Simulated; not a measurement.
# S4La2, a composed functional: a self-consistent calculation at fixed positions

Program: an electronic-structure code (development build), plane waves with its own PAW datasets. The cell is a known structure type with other elements put in, then strained and with its atoms displaced. It was generated, and needn't be a real material.

## Input

Lengths are in Å, energies in eV and positions fractional. Keys for the starting density, mixing and convergence are left out.

```yaml
crystal:
  lattice:
    - [0.090812, 3.842504, 3.992125]
    - [3.938316, 0.028373, 4.054563]
    - [3.972681, 3.939308, -0.005992]
  atoms:
    - { symbol: S, position: [0.575102, 0.62339, 0.676491] }
    - { symbol: S, position: [0.129282, 0.62102, 0.606478] }
    - { symbol: S, position: [0.646246, 0.623466, 0.12511] }
    - { symbol: S, position: [0.632786, 0.10992, 0.64573] }
    - { symbol: La, position: [0.021594, 0.023856, 0.98741] }
    - { symbol: La, position: [0.248021, 0.225666, 0.26395] }
kpoints:
  mp_grid: { grid: [4, 4, 4], shift: [0.0, 0.5, 0.5] }
magnetization:
  spin_polarized: false
scf:
  occupations: { method: fermi_dirac }
  lower_state_search: "off"
hamiltonian:
  pseudopotentials: { kind: paw }
  xc: { exchange: { pbe: 0.41, slater: 0.59 }, correlation: pbe }
total_charge: -1
basis:
  ecutwfc: 420
```

## Result

- Free energy: -15702.5819 eV per cell, -2617.0970 eV per atom (its zero depends on the PAW datasets)
- Energy extrapolated to zero smearing: -15702.4739 eV per cell
- Valence electrons: 47
- k-points at the start of the run: 32
- Spin: not polarised

Electrons near each atom are the smooth valence density's integral over a sphere (radii in Å: S 1.32, La 1.40). The spheres may overlap, only waves up to 11 Å⁻¹ are summed, and the values aren't ionic charges.

| Atom | Electrons |
|---|---|
| S 1 | 5.29 |
| S 2 | 5.24 |
| S 3 | 5.27 |
| S 4 | 5.26 |
| La 5 | 8.39 |
| La 6 | 8.37 |

Long-wave Fourier components of the smooth valence density, as its integral over the cell times exp(-iG·r), in electrons:

| h k l | d, Å | Re | Im |
|---|---|---|---|
| 0 0 1 | 4.599 | 1.43 | 0.53 |
| 1 1 1 | 4.589 | -0.06 | -0.25 |
| 0 1 0 | 4.542 | 1.93 | -1.61 |
| 1 0 0 | 4.448 | 0.52 | -2.33 |
| 1 1 0 | 4.026 | 0.44 | -2.55 |
| 0 1 1 | 3.908 | -0.53 | -0.58 |
| 1 0 1 | 3.875 | -0.51 | 0.07 |
| 1 2 1 | 2.825 | 6.68 | -0.40 |
| 0 1 -1 | 2.817 | 6.73 | 0.01 |
| 1 1 2 | 2.797 | 6.83 | 0.66 |
| 1 0 -1 | 2.784 | 6.33 | 1.75 |
| 2 1 1 | 2.767 | 6.55 | -2.68 |
| 1 -1 0 | 2.708 | 6.35 | 0.32 |
| 1 2 0 | 2.426 | 3.40 | 3.95 |

This state isn't known to be the ground state.
